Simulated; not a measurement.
# O6W2, PBEsol: a self-consistent calculation at fixed positions

Program: an electronic-structure code (development build), plane waves with its own PAW datasets. The cell is strained, with displaced atoms. It was generated, and needn't be a real material.

## Input

Lengths are in Å, energies in eV and positions fractional. Keys for the starting density, mixing and convergence are left out.

```yaml
crystal:
  lattice:
    - [5.5975553, 0.02986793, 0.00190169]
    - [0.02986793, 5.55710363, -0.02355785]
    - [0.00128137, -0.01587336, 3.735687]
  atoms:
    - { symbol: O, position: [0.24585997, 0.24218222, 0.48631579] }
    - { symbol: O, position: [0.74747899, 0.74852682, 0.52535429] }
    - { symbol: W, position: [0.24907987, 0.24764152, 0.9396853] }
    - { symbol: W, position: [0.7467415, 0.75061991, 0.04205445] }
    - { symbol: O, position: [0.00095229, 0.98966444, 0.04356308] }
    - { symbol: O, position: [0.4982711, 0.00644009, 0.0056426] }
    - { symbol: O, position: [0.50493025, 0.5250436, 0.01536186] }
    - { symbol: O, position: [0.02422733, 0.50257931, 0.02334169] }
kpoints:
  mp_grid: { grid: [3, 3, 5], shift: [0.0, 0.5, 0.0] }
magnetization:
  spin_polarized: false
scf:
  occupations: { method: fermi_dirac }
  lower_state_search: "off"
hamiltonian:
  pseudopotentials: { kind: paw }
  xc: pbesol
basis:
  ecutwfc: 420
```

## Result

- Free energy: -23879.1073 eV per cell, -2984.8884 eV per atom (its zero depends on the PAW datasets)
- Energy extrapolated to zero smearing: -23879.1069 eV per cell
- Valence electrons: 64
- k-points at the start of the run: 23
- Spin: not polarised

Electrons near each atom are the smooth valence density's integral over a sphere (radii in Å: O 0.95, W 1.40). The spheres may overlap, only waves up to 11 Å⁻¹ are summed, and the values aren't ionic charges.

| Atom | Electrons |
|---|---|
| O 1 | 5.90 |
| O 2 | 5.84 |
| W 3 | 13.43 |
| W 4 | 13.39 |
| O 5 | 5.66 |
| O 6 | 5.70 |
| O 7 | 5.69 |
| O 8 | 5.68 |

Long-wave Fourier components of the smooth valence density, as its integral over the cell times exp(-iG·r), in electrons:

| h k l | d, Å | Re | Im |
|---|---|---|---|
| 1 0 0 | 5.597 | -0.14 | -0.74 |
| 0 1 0 | 5.557 | 0.49 | 1.15 |
| 1 1 0 | 3.965 | -28.2 | -0.52 |
| 1 -1 0 | 3.922 | 28.0 | 0.79 |
| 0 0 1 | 3.736 | 26.1 | -1.41 |
| 0 1 -1 | 3.112 | -3.83 | 1.42 |
| 1 0 1 | 3.108 | 3.10 | -1.59 |
| 1 0 -1 | 3.106 | -3.87 | 0.91 |
| 0 1 1 | 3.088 | 3.61 | 0.85 |
| 2 0 0 | 2.799 | -4.79 | -2.25 |
| 0 2 0 | 2.778 | -4.78 | -1.88 |
| 1 1 -1 | 2.726 | -3.98 | 2.25 |
| 1 -1 1 | 2.714 | 3.64 | 1.02 |
| 1 1 1 | 2.711 | -3.73 | -1.39 |

This state isn't known to be the ground state.
